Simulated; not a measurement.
# YbIn10, a composed functional: a self-consistent calculation at fixed positions

Program: an electronic-structure code (development build), plane waves with its own PAW datasets. The system is an isolated atom, molecule or cluster in a periodic box.

## Input

Lengths are in Å, energies in eV and positions fractional. Keys for the starting density, mixing and convergence are left out.

```yaml
crystal:
  lattice:
    - [13.128832, 0.0, 0.0]
    - [0.0, 14.239519, 0.0]
    - [0.0, 0.0, 13.597848]
  atoms:
    - { symbol: Yb, position: [0.496385291, 0.504038514, 0.499659482], spin: 1 }
    - { symbol: In, position: [0.377280047, 0.532644858, 0.70357668] }
    - { symbol: In, position: [0.470824921, 0.720663215, 0.453439112] }
    - { symbol: In, position: [0.302968419, 0.373209187, 0.546977093] }
    - { symbol: In, position: [0.571415551, 0.661085632, 0.662012224] }
    - { symbol: In, position: [0.697031581, 0.629508086, 0.456948697] }
    - { symbol: In, position: [0.629152956, 0.476487057, 0.297542281] }
    - { symbol: In, position: [0.427554473, 0.347299244, 0.343656475] }
    - { symbol: In, position: [0.527217234, 0.279336785, 0.550396602] }
    - { symbol: In, position: [0.592799383, 0.440069905, 0.707481559] }
    - { symbol: In, position: [0.401497679, 0.567192255, 0.292518441] }
kpoints:
  mp_grid: { grid: [1, 1, 1], shift: [0.0, 0.0, 0.0] }
magnetization:
  spin_polarized: true
scf:
  occupations: { method: fermi_dirac }
hamiltonian:
  pseudopotentials: { kind: paw }
  xc: { exchange: r2scan, correlation: pbe }
basis:
  ecutwfc: 500
```

## Result

- Free energy: -69907.2270 eV per cell, -6355.2025 eV per atom (its zero depends on the PAW datasets)
- Energy extrapolated to zero smearing: -69907.1385 eV per cell
- Valence electrons: 154
- k-points at the start of the run: 1
- Spin: collinear
- Total spin moment of the cell: about 0.0 μB

Electrons near each atom are the smooth valence density's integral over a sphere (radii in Å: Yb 1.40, In 1.40). The spheres may overlap, only waves up to 11 Å⁻¹ are summed, and the values aren't ionic charges. The spin moments are the program's own, from other spheres that don't overlap.

| Atom | Electrons | Spin moment, μB |
|---|---|---|
| Yb 1 | 22.06 | -0.01 |
| In 2 | 11.30 | -0.10 |
| In 3 | 11.29 | -0.09 |
| In 4 | 11.28 | 0.09 |
| In 5 | 11.31 | 0.28 |
| In 6 | 11.29 | -0.10 |
| In 7 | 11.28 | 0.10 |
| In 8 | 11.32 | -0.29 |
| In 9 | 11.28 | 0.12 |
| In 10 | 11.30 | -0.08 |
| In 11 | 11.29 | 0.11 |

Long-wave Fourier components of the smooth valence density, as its integral over the cell times exp(-iG·r), in electrons:

| h k l | d, Å | Re | Im |
|---|---|---|---|
| 0 1 0 | 14.239 | -107 | 2.35 |
| 0 0 1 | 13.598 | -99.1 | 0.81 |
| 1 0 0 | 13.129 | -117 | -0.77 |
| 0 1 1 | 9.834 | 63.6 | -1.13 |
| 0 1 -1 | 9.834 | 63.8 | -1.04 |
| 1 1 0 | 9.652 | 67.3 | -1.06 |
| 1 -1 0 | 9.652 | 92.9 | 2.56 |
| 1 0 1 | 9.445 | 74.6 | -0.43 |
| 1 0 -1 | 9.445 | 75.9 | 1.88 |
| 1 1 1 | 7.871 | -34.6 | 0.26 |
| 1 1 -1 | 7.871 | -32.4 | -0.04 |
| 1 -1 1 | 7.871 | -66.6 | -0.80 |
| 1 -1 -1 | 7.871 | -55.9 | -2.30 |
| 0 2 0 | 7.120 | 28.2 | -2.61 |

This state isn't known to be the ground state.
